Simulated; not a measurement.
# BaIP2O8, PBE with spin-orbit coupling: a self-consistent calculation at fixed positions

Program: an electronic-structure code (development build), plane waves with its own PAW datasets. The cell is a known structure type with other elements put in, at an estimated volume. It was generated, and needn't be a real material.

## Input

Lengths are in Å, energies in eV and positions fractional. Keys for the starting density, mixing and convergence are left out.

```yaml
crystal:
  lattice:
    - [4.410115, 2.83357, 0.0]
    - [4.410115, -2.83357, 0.0]
    - [0.699345, 0.0, -8.366747]
  atoms:
    - { symbol: Ba, position: [0.0, 0.0, 0.0] }
    - { symbol: I, position: [0.0, 0.0, 0.5] }
    - { symbol: P, position: [0.6294, 0.6294, 0.7101] }
    - { symbol: P, position: [0.3706, 0.3706, 0.2899] }
    - { symbol: O, position: [0.2852, 0.7632, 0.6877] }
    - { symbol: O, position: [0.2368, 0.7148, 0.3123] }
    - { symbol: O, position: [0.7148, 0.2368, 0.3123] }
    - { symbol: O, position: [0.7632, 0.2852, 0.6877] }
    - { symbol: O, position: [0.7652, 0.7652, 0.5608] }
    - { symbol: O, position: [0.2348, 0.2348, 0.4392] }
    - { symbol: O, position: [0.6862, 0.6862, 0.8878] }
    - { symbol: O, position: [0.3138, 0.3138, 0.1122] }
kpoints:
  mp_grid: { grid: [4, 4, 2], shift: [0.5, 0.5, 0.0] }
magnetization:
  noncollinear: true
  spin_orbit: true
scf:
  occupations: { method: fermi_dirac }
hamiltonian:
  pseudopotentials: { kind: paw_fr }
  xc: pbe
basis:
  ecutwfc: 420
```

## Result

- Free energy: -19521.2652 eV per cell, -1626.7721 eV per atom (its zero depends on the PAW datasets)
- Energy extrapolated to zero smearing: -19521.2139 eV per cell
- Valence electrons: 85
- k-points at the start of the run: 12
- Spin: spinor wavefunctions, with every site's spin moment under 0.01 μB

Electrons near each atom are the smooth valence density's integral over a sphere (radii in Å: Ba 1.40, I 1.40, P 1.39, O 0.95). The spheres may overlap, only waves up to 11 Å⁻¹ are summed, and the values aren't ionic charges.

| Atom | Electrons |
|---|---|
| Ba 1 | 7.24 |
| I 2 | 15.01 |
| P 3 | 7.67 |
| P 4 | 7.67 |
| O 5 | 5.75 |
| O 6 | 5.75 |
| O 7 | 5.75 |
| O 8 | 5.75 |
| O 9 | 5.77 |
| O 10 | 5.77 |
| O 11 | 5.73 |
| O 12 | 5.73 |

Long-wave Fourier components of the smooth valence density, as its integral over the cell times exp(-iG·r), in electrons:

| h k l | d, Å | Re | Im |
|---|---|---|---|
| 0 0 1 | 8.367 | -20.0 | 0.00 |
| 0 1 0 | 4.763 | 10.3 | 0.00 |
| 1 0 0 | 4.763 | 10.3 | 0.00 |
| 1 1 0 | 4.395 | 20.2 | 0.00 |
| 0 1 1 | 4.222 | -23.6 | 0.00 |
| 1 0 1 | 4.222 | -23.6 | 0.00 |
| 0 0 2 | 4.183 | 7.47 | 0.00 |
| 0 1 -1 | 4.061 | 4.25 | 0.00 |
| 1 0 -1 | 4.061 | 4.25 | 0.00 |
| 1 1 1 | 4.031 | 4.19 | 0.00 |
| 1 1 -1 | 3.764 | -24.0 | 0.00 |
| 0 1 2 | 3.216 | 16.3 | 0.00 |
| 1 0 2 | 3.216 | 16.3 | 0.00 |
| 1 1 2 | 3.165 | -3.60 | 0.00 |

This state isn't known to be the ground state.
